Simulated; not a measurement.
# H4Ti2Fe2, a composed functional: a self-consistent calculation at fixed positions

Program: an electronic-structure code (development build), plane waves with its own PAW datasets. The cell is strained, with displaced atoms. It was generated, and needn't be a real material.

## Input

Lengths are in Å, energies in eV and positions fractional. Keys for the starting density, mixing and convergence are left out.

```yaml
crystal:
  lattice:
    - [4.590603, 0.094857, 0.069871]
    - [-0.468195, 4.54678, -0.076858]
    - [0.042074, -0.041539, 2.781451]
  atoms:
    - { symbol: H, position: [0.993304, 0.001229, 0.011] }
    - { symbol: Ti, position: [0.276769, 0.231668, 0.491669] }
    - { symbol: Ti, position: [0.723328, 0.773017, 0.501555] }
    - { symbol: H, position: [0.499537, 0.002305, 0.005287] }
    - { symbol: H, position: [0.997259, 0.500342, 0.506161] }
    - { symbol: H, position: [0.502766, 0.500644, 0.001123] }
    - { symbol: Fe, position: [0.203039, 0.735593, 0.99001] }
    - { symbol: Fe, position: [0.801845, 0.267161, 0.999804] }
kpoints:
  mp_grid: { grid: [4, 4, 6], shift: [0.0, 0.5, 0.5] }
magnetization:
  spin_polarized: false
scf:
  occupations: { method: fermi_dirac }
  lower_state_search: "off"
hamiltonian:
  pseudopotentials: { kind: paw }
  xc: { exchange: r2scan, correlation: pbe }
basis:
  ecutwfc: 500
```

## Result

- Free energy: -14044.1891 eV per cell, -1755.5236 eV per atom (its zero depends on the PAW datasets)
- Energy extrapolated to zero smearing: -14044.1176 eV per cell
- Valence electrons: 60
- k-points at the start of the run: 48
- Spin: not polarised

Electrons near each atom are the smooth valence density's integral over a sphere (radii in Å: H 0.66, Ti 1.40, Fe 1.40). The spheres may overlap, only waves up to 11 Å⁻¹ are summed, and the values aren't ionic charges.

| Atom | Electrons |
|---|---|
| H 1 | 0.83 |
| Ti 2 | 11.27 |
| Ti 3 | 11.27 |
| H 4 | 0.76 |
| H 5 | 0.74 |
| H 6 | 0.74 |
| Fe 7 | 16.35 |
| Fe 8 | 16.41 |

Long-wave Fourier components of the smooth valence density, as its integral over the cell times exp(-iG·r), in electrons:

| h k l | d, Å | Re | Im |
|---|---|---|---|
| 1 0 0 | 4.575 | 5.26 | -0.07 |
| 0 1 0 | 4.554 | -0.27 | -0.03 |
| 1 -1 0 | 3.367 | -8.75 | 0.39 |
| 1 1 0 | 3.104 | 6.56 | -0.29 |
| 0 0 1 | 2.780 | 9.51 | 0.36 |
| 0 1 -1 | 2.406 | -1.45 | 0.15 |
| 1 0 1 | 2.405 | 7.17 | 0.18 |
| 1 0 -1 | 2.347 | 6.59 | -0.29 |
| 0 1 1 | 2.341 | -3.32 | -0.16 |
| 2 0 0 | 2.287 | -24.1 | 0.54 |
| 0 2 0 | 2.277 | -27.3 | 0.61 |
| 1 -1 1 | 2.190 | -27.1 | -0.83 |
| 2 -1 0 | 2.114 | -13.3 | 0.19 |
| 1 -2 0 | 2.108 | 2.18 | 0.15 |

This state isn't known to be the ground state.
